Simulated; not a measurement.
# KF3Mg, r2SCAN: a self-consistent calculation at fixed positions

Program: an electronic-structure code (development build), plane waves with its own PAW datasets. The cell is a crystal's, with a point defect. It was generated, and needn't be a real material.

## Input

Lengths are in Å, energies in eV and positions fractional. Keys for the starting density, mixing and convergence are left out.

```yaml
crystal:
  lattice:
    - [4.083387, 0.086262, 0.017624]
    - [0.086262, 3.989734, 0.076188]
    - [0.017624, 0.076188, 4.104328]
  atoms:
    - { symbol: K, position: [0.499936, 0.492524, 0.529419] }
    - { symbol: F, position: [0.018113, 0.967767, 0.034471] }
    - { symbol: F, position: [0.517214, 0.996809, 0.96629] }
    - { symbol: Mg, position: [0.009744, 0.522617, 0.025803] }
    - { symbol: F, position: [0.993603, 0.021439, 0.467888] }
kpoints:
  mp_grid: { grid: [5, 5, 5], shift: [0.0, 0.0, 0.0] }
magnetization:
  spin_polarized: false
scf:
  occupations: { method: fermi_dirac }
  lower_state_search: "off"
hamiltonian:
  pseudopotentials: { kind: paw }
  xc: r2scan
basis:
  ecutwfc: 500
```

## Result

- Free energy: -5896.5919 eV per cell, -1179.3184 eV per atom (its zero depends on the PAW datasets)
- Energy extrapolated to zero smearing: -5896.5740 eV per cell
- Valence electrons: 40
- k-points at the start of the run: 63
- Spin: not polarised

Electrons near each atom are the smooth valence density's integral over a sphere (radii in Å: K 1.40, F 0.96, Mg 1.40). The spheres may overlap, only waves up to 11 Å⁻¹ are summed, and the values aren't ionic charges.

| Atom | Electrons |
|---|---|
| K 1 | 7.89 |
| F 2 | 6.84 |
| F 3 | 6.70 |
| Mg 4 | 9.20 |
| F 5 | 6.70 |

Long-wave Fourier components of the smooth valence density, as its integral over the cell times exp(-iG·r), in electrons:

| h k l | d, Å | Re | Im |
|---|---|---|---|
| 0 0 1 | 4.102 | 7.65 | -1.31 |
| 1 0 0 | 4.080 | 7.73 | -0.26 |
| 0 1 0 | 3.985 | 4.96 | 1.38 |
| 1 1 0 | 2.913 | 3.54 | 2.12 |
| 0 1 1 | 2.913 | 3.61 | 2.35 |
| 1 0 1 | 2.904 | 6.04 | -6.04 |
| 1 0 -1 | 2.882 | 6.57 | 4.68 |
| 0 1 -1 | 2.806 | 2.87 | 3.89 |
| 1 -1 0 | 2.792 | 2.89 | -0.85 |
| 1 1 1 | 2.413 | -14.7 | 1.23 |
| 1 1 -1 | 2.340 | -14.5 | 3.55 |
| 1 -1 -1 | 2.331 | -14.3 | -0.94 |
| 1 -1 1 | 2.286 | -14.7 | -3.07 |
| 0 0 2 | 2.051 | 19.8 | -1.44 |

This state isn't known to be the ground state.
